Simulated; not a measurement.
# Os4Se8, a composed functional: a self-consistent calculation at fixed positions

Program: an electronic-structure code (development build), plane waves with its own PAW datasets. The cell is a crystal's, with a point defect. It was generated, and needn't be a real material. It carries a charge of +2 e.

## Input

Lengths are in Å, energies in eV and positions fractional. Keys for the starting density, mixing and convergence are left out.

```yaml
crystal:
  lattice:
    - [5.870876, 0.002408, -0.003013]
    - [0.002408, 5.862508, 0.007911]
    - [-0.003013, 0.007911, 5.870637]
  atoms:
    - { symbol: Os, position: [0.99106, 0.990207, 0.004253] }
    - { symbol: Se, position: [0.521641, 0.021006, 0.487192] }
    - { symbol: Os, position: [0.475889, 0.529533, 0.993182] }
    - { symbol: Os, position: [0.999753, 0.498745, 0.494826] }
    - { symbol: Se, position: [0.388854, 0.380935, 0.377974] }
    - { symbol: Se, position: [0.113713, 0.603439, 0.870027] }
    - { symbol: Se, position: [0.879441, 0.1241, 0.612841] }
    - { symbol: Se, position: [0.609337, 0.861915, 0.117431] }
    - { symbol: Se, position: [0.621145, 0.616589, 0.618189] }
    - { symbol: Os, position: [0.889474, 0.362868, 0.12311] }
    - { symbol: Se, position: [0.130668, 0.872849, 0.383772] }
    - { symbol: Se, position: [0.390349, 0.132126, 0.856957] }
kpoints:
  mp_grid: { grid: [3, 3, 3], shift: [0.5, 0.5, 0.0] }
magnetization:
  spin_polarized: false
scf:
  occupations: { method: fermi_dirac }
  lower_state_search: "off"
hamiltonian:
  pseudopotentials: { kind: paw }
  xc: { exchange: r2scan, correlation: pbesol }
total_charge: 2
basis:
  ecutwfc: 500
```

## Result

- Free energy: -89540.1859 eV per cell, -7461.6822 eV per atom (its zero depends on the PAW datasets)
- Energy extrapolated to zero smearing: -89540.1035 eV per cell
- Valence electrons: 190
- k-points at the start of the run: 14
- Spin: not polarised

Electrons near each atom are the smooth valence density's integral over a sphere (radii in Å: Os 1.40, Se 1.40). The spheres may overlap, only waves up to 11 Å⁻¹ are summed, and the values aren't ionic charges.

| Atom | Electrons |
|---|---|
| Os 1 | 15.02 |
| Se 2 | 15.43 |
| Os 3 | 15.28 |
| Os 4 | 15.21 |
| Se 5 | 15.33 |
| Se 6 | 15.61 |
| Se 7 | 15.35 |
| Se 8 | 15.47 |
| Se 9 | 15.31 |
| Os 10 | 14.91 |
| Se 11 | 15.27 |
| Se 12 | 15.19 |

Long-wave Fourier components of the smooth valence density, as the integral over the cell of the density times exp(-iG·r), in electrons:

| h k l | d, Å | Re | Im |
|---|---|---|---|
| 1 0 0 | 5.871 | -2.07 | 0.01 |
| 0 0 1 | 5.871 | -3.53 | 0.58 |
| 0 1 0 | 5.862 | -1.88 | 0.08 |
| 0 1 1 | 4.154 | 0.65 | 2.54 |
| 1 0 -1 | 4.153 | 1.01 | -2.74 |
| 1 1 0 | 4.150 | -0.53 | 3.85 |
| 1 0 1 | 4.149 | 0.58 | -2.34 |
| 1 -1 0 | 4.147 | -1.46 | 5.73 |
| 0 1 -1 | 4.143 | -3.46 | 7.14 |
| 1 -1 -1 | 3.391 | 7.16 | 6.85 |
| 1 1 1 | 3.391 | 3.13 | -3.61 |
| 1 1 -1 | 3.387 | 7.08 | 0.70 |
| 1 -1 1 | 3.383 | 11.0 | 6.80 |
| 2 0 0 | 2.935 | 46.1 | -1.18 |

This state isn't known to be the ground state.
